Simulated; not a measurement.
# Mo4Zr2, a composed functional: a self-consistent calculation at fixed positions

Program: an electronic-structure code (development build), plane waves with its own PAW datasets. The cell is a known structure type with other elements put in, at an estimated volume. It was generated, and needn't be a real material.

## Input

Lengths are in Å, energies in eV and positions fractional. Keys for the starting density, mixing and convergence are left out.

```yaml
crystal:
  lattice:
    - [0.0, 3.837397, 3.837397]
    - [3.837397, 0.0, 3.837397]
    - [3.837397, 3.837397, 0.0]
  atoms:
    - { symbol: Mo, position: [0.625, 0.625, 0.625] }
    - { symbol: Mo, position: [0.125, 0.625, 0.625] }
    - { symbol: Mo, position: [0.625, 0.625, 0.125] }
    - { symbol: Mo, position: [0.625, 0.125, 0.625] }
    - { symbol: Zr, position: [0.0, 0.0, 0.0] }
    - { symbol: Zr, position: [0.25, 0.25, 0.25] }
kpoints:
  mp_grid: { grid: [4, 4, 4], shift: [0.0, 0.0, 0.0] }
magnetization:
  spin_polarized: false
scf:
  occupations: { method: tetrahedron }
  lower_state_search: "off"
hamiltonian:
  pseudopotentials: { kind: paw }
  xc:
    exchange: { pbe: { weight: 1.0, kappa: 0.596, mu: 0.1973 } }
    correlation: pbe
basis:
  ecutwfc: 420
```

## Result

- Free energy: -28082.2387 eV per cell, -4680.3731 eV per atom (its zero depends on the PAW datasets)
- Valence electrons: 80
- k-points at the start of the run: 8
- Spin: not polarised

Electrons near each atom are the smooth valence density's integral over a sphere (radii in Å: Mo 1.40, Zr 1.40). The spheres may overlap, only waves up to 11 Å⁻¹ are summed, and the values aren't ionic charges.

| Atom | Electrons |
|---|---|
| Mo 1 | 12.77 |
| Mo 2 | 12.77 |
| Mo 3 | 12.77 |
| Mo 4 | 12.77 |
| Zr 5 | 9.94 |
| Zr 6 | 9.94 |

Long-wave Fourier components of the smooth valence density, as its integral over the cell times exp(-iG·r), in electrons:

| h k l | d, Å | Re | Im |
|---|---|---|---|
| 0 0 1 | 4.431 | -6.41 | 6.41 |
| 0 1 0 | 4.431 | -6.41 | 6.41 |
| 1 0 0 | 4.431 | -6.41 | 6.41 |
| 1 1 1 | 4.431 | -6.41 | -6.41 |
| 0 1 -1 | 2.713 | 10.3 | 0.00 |
| 1 0 -1 | 2.713 | 10.3 | 0.00 |
| 1 1 2 | 2.713 | 10.3 | 0.00 |
| 1 2 1 | 2.713 | 10.3 | 0.00 |
| 1 -1 0 | 2.713 | 10.3 | 0.00 |
| 2 1 1 | 2.713 | 10.3 | 0.00 |
| 0 1 2 | 2.314 | 11.8 | 11.8 |
| 0 2 1 | 2.314 | 11.8 | 11.8 |
| 1 0 2 | 2.314 | 11.8 | 11.8 |
| 1 1 -1 | 2.314 | 11.8 | -11.8 |

This state isn't known to be the ground state.
